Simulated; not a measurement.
# SeHo, r2SCANh: a self-consistent calculation at fixed positions

Program: an electronic-structure code (development build), plane waves with its own PAW datasets. The cell matches entry 1538304 of the Crystallography Open Database, at 1.010 times its volume per atom.

## Input

Lengths are in Å, energies in eV and positions fractional. Keys for the starting density, mixing and convergence are left out.

```yaml
crystal:
  lattice:
    - [0.0, 2.84207052, 2.84207052]
    - [2.84207052, 0.0, 2.84207052]
    - [2.84207052, 2.84207052, 0.0]
  atoms:
    - { symbol: Se, position: [0.5, 0.5, 0.5] }
    - { symbol: Ho, position: [0.0, 0.0, 0.0], spin: 4.0 }
kpoints:
  mp_grid: { grid: [3, 3, 3], shift: [0, 0, 0] }
magnetization:
  spin_polarized: true
scf:
  occupations: { method: fermi_dirac }
hamiltonian:
  pseudopotentials: { kind: paw }
  xc: r2scanh
basis:
  ecutwfc: 500
```

## Result

The hybrid ran on the mesh above. Its free energy and density were then corrected to a 6×6×6 mesh, by adding the change that an r2SCAN run showed between the two meshes.

- Free energy: -16812.3406 eV per cell, -8406.1703 eV per atom (its zero depends on the PAW datasets)
- Valence electrons: 37
- Spin: collinear
- Total spin moment of the cell: about 3.4 μB

Electrons near each atom are the smooth valence density's integral over a sphere (radii in Å: Se 1.40, Ho 1.40). The spheres may overlap, only waves up to 11 Å⁻¹ are summed, and the values aren't ionic charges. The spin moments are the program's own, from other spheres that don't overlap.

| Atom | Electrons | Spin moment, μB |
|---|---|---|
| Se 1 | 15.31 | -0.02 |
| Ho 2 | 18.91 | 3.48 |

Long-wave Fourier components of the smooth valence density, as its integral over the cell times exp(-iG·r), in electrons:

| h k l | d, Å | Re | Im |
|---|---|---|---|
| 0 0 1 | 3.282 | 2.78 | 0.00 |
| 0 1 0 | 3.282 | 2.79 | 0.00 |
| 1 0 0 | 3.282 | 2.79 | 0.00 |
| 1 1 1 | 3.282 | 2.79 | 0.00 |
| 0 1 1 | 2.842 | 23.6 | 0.00 |
| 1 0 1 | 2.842 | 23.6 | 0.00 |
| 1 1 0 | 2.842 | 23.6 | 0.00 |
| 0 1 -1 | 2.010 | 17.3 | 0.00 |
| 1 0 -1 | 2.010 | 17.3 | 0.00 |
| 1 1 2 | 2.010 | 17.3 | 0.00 |
| 1 2 1 | 2.010 | 17.3 | 0.00 |
| 1 -1 0 | 2.010 | 17.3 | 0.00 |
| 2 1 1 | 2.010 | 17.3 | 0.00 |
| 0 1 2 | 1.714 | 1.12 | 0.00 |

This state isn't known to be the ground state. A hybrid can settle in a wrong state on a partly filled d or f shell, so these values are doubtful.
